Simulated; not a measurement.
# LuNa2OsO6, a composed functional: a self-consistent calculation at fixed positions

Program: an electronic-structure code (development build), plane waves with its own PAW datasets. The cell is a known structure type with other elements put in, at an estimated volume. It was generated, and needn't be a real material.

## Input

Lengths are in Å, energies in eV and positions fractional. Keys for the starting density, mixing and convergence are left out.

```yaml
crystal:
  lattice:
    - [0.0, 3.93013931, 3.93013931]
    - [3.93013931, 0.0, 3.93013931]
    - [3.93013931, 3.93013931, 0.0]
  atoms:
    - { symbol: Lu, position: [0.5, 0.5, 0.5] }
    - { symbol: Na, position: [0.25, 0.25, 0.25] }
    - { symbol: Na, position: [0.75, 0.75, 0.75] }
    - { symbol: Os, position: [0.0, 0.0, 0.0] }
    - { symbol: O, position: [0.767, 0.233, 0.233] }
    - { symbol: O, position: [0.233, 0.767, 0.233] }
    - { symbol: O, position: [0.233, 0.767, 0.767] }
    - { symbol: O, position: [0.767, 0.233, 0.767] }
    - { symbol: O, position: [0.233, 0.233, 0.767] }
    - { symbol: O, position: [0.767, 0.767, 0.233] }
kpoints:
  mp_grid: { grid: [4, 4, 4], shift: [0.0, 0.0, 0.0] }
magnetization:
  spin_polarized: false
scf:
  occupations: { method: gaussian, width: 0.0112 }
  lower_state_search: "off"
hamiltonian:
  pseudopotentials: { kind: paw }
  xc: { exchange: pbe, correlation: lda }
basis:
  ecutwfc: 420
```

## Result

- Free energy: -32739.9057 eV per cell, -3273.9906 eV per atom (its zero depends on the PAW datasets)
- Energy extrapolated to zero smearing: -32739.9045 eV per cell
- Valence electrons: 95
- k-points at the start of the run: 8
- Spin: not polarised

Electrons near each atom are the smooth valence density's integral over a sphere (radii in Å: Lu 1.40, Na 1.40, Os 1.40, O 0.95). The spheres may overlap, only waves up to 11 Å⁻¹ are summed, and the values aren't ionic charges.

| Atom | Electrons |
|---|---|
| Lu 1 | 23.55 |
| Na 2 | 8.20 |
| Na 3 | 8.20 |
| Os 4 | 16.71 |
| O 5 | 5.84 |
| O 6 | 5.84 |
| O 7 | 5.84 |
| O 8 | 5.84 |
| O 9 | 5.84 |
| O 10 | 5.84 |

Long-wave Fourier components of the smooth valence density, as its integral over the cell times exp(-iG·r), in electrons:

| h k l | d, Å | Re | Im |
|---|---|---|---|
| 0 0 1 | 4.538 | -5.41 | 0.00 |
| 0 1 0 | 4.538 | -5.41 | 0.00 |
| 1 0 0 | 4.538 | -5.41 | 0.00 |
| 1 1 1 | 4.538 | -5.41 | 0.00 |
| 0 1 1 | 3.930 | 26.5 | 0.00 |
| 1 0 1 | 3.930 | 26.5 | 0.00 |
| 1 1 0 | 3.930 | 26.5 | 0.00 |
| 1 2 1 | 2.779 | 29.2 | 0.00 |
| 2 1 1 | 2.779 | 29.2 | 0.00 |
| 0 1 -1 | 2.779 | 29.2 | 0.00 |
| 1 0 -1 | 2.779 | 29.2 | 0.00 |
| 1 1 2 | 2.779 | 29.2 | 0.00 |
| 1 -1 0 | 2.779 | 29.2 | 0.00 |
| 1 1 -1 | 2.370 | -8.83 | 0.00 |

This state isn't known to be the ground state.
